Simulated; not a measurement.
# NiRh2Se4, PBE: a self-consistent calculation at fixed positions

Program: an electronic-structure code (development build), plane waves with its own PAW datasets. The cell is disordered. It was generated, and needn't be a real material.

## Input

Lengths are in Å, energies in eV and positions fractional. Keys for the starting density, mixing and convergence are left out.

```yaml
crystal:
  lattice:
    - [6.044394, 0.874372, 0.587444]
    - [0.106776, 4.576892, -0.865168]
    - [0.148379, 0.391735, 5.058874]
  atoms:
    - { symbol: Ni, position: [0.4712, 0.354006, 0.735083] }
    - { symbol: Rh, position: [0.356862, 0.742947, 0.366386] }
    - { symbol: Rh, position: [0.854625, 0.31588, 0.994994] }
    - { symbol: Se, position: [0.114489, 0.76084, 0.93509] }
    - { symbol: Se, position: [0.621218, 0.847301, 0.900968] }
    - { symbol: Se, position: [0.790421, 0.947715, 0.413669] }
    - { symbol: Se, position: [0.094624, 0.301439, 0.447936] }
kpoints:
  mp_grid: { grid: [3, 4, 4], shift: [0.5, 0.5, 0.5] }
magnetization:
  spin_polarized: false
scf:
  occupations: { method: fermi_dirac }
  lower_state_search: "off"
hamiltonian:
  pseudopotentials: { kind: paw }
  xc: pbe
basis:
  ecutwfc: 420
```

## Result

- Free energy: -40518.9641 eV per cell, -5788.4234 eV per atom (its zero depends on the PAW datasets)
- Energy extrapolated to zero smearing: -40518.8395 eV per cell
- Valence electrons: 116
- k-points at the start of the run: 24
- Spin: not polarised

Electrons near each atom are the smooth valence density's integral over a sphere (radii in Å: Ni 1.38, Rh 1.40, Se 1.40). The spheres may overlap, only waves up to 11 Å⁻¹ are summed, and the values aren't ionic charges.

| Atom | Electrons |
|---|---|
| Ni 1 | 17.19 |
| Rh 2 | 15.82 |
| Rh 3 | 15.88 |
| Se 4 | 14.80 |
| Se 5 | 14.87 |
| Se 6 | 14.81 |
| Se 7 | 14.76 |

Long-wave Fourier components of the smooth valence density, as the integral over the cell of the density times exp(-iG·r), in electrons:

| h k l | d, Å | Re | Im |
|---|---|---|---|
| 1 0 0 | 5.999 | -0.69 | 3.38 |
| 0 0 1 | 4.986 | 2.19 | 7.78 |
| 0 1 0 | 4.571 | 1.08 | 4.35 |
| 1 0 1 | 4.161 | 0.48 | -2.12 |
| 1 1 0 | 3.958 | 9.17 | 5.87 |
| 0 1 -1 | 3.613 | -12.4 | 17.1 |
| 1 0 -1 | 3.575 | 5.72 | 26.7 |
| 1 -1 0 | 3.381 | -5.40 | 23.9 |
| 0 1 1 | 3.169 | 5.18 | -0.53 |
| 1 1 -1 | 3.118 | 21.1 | -4.05 |
| 1 1 1 | 3.082 | -8.84 | -4.26 |
| 1 -1 1 | 3.072 | 0.91 | -8.07 |
| 2 0 0 | 2.999 | 4.10 | -0.75 |
| 2 0 1 | 2.764 | 15.3 | 7.78 |

This state isn't known to be the ground state. Spin polarisation was switched off, and a magnetic state may lie much lower.
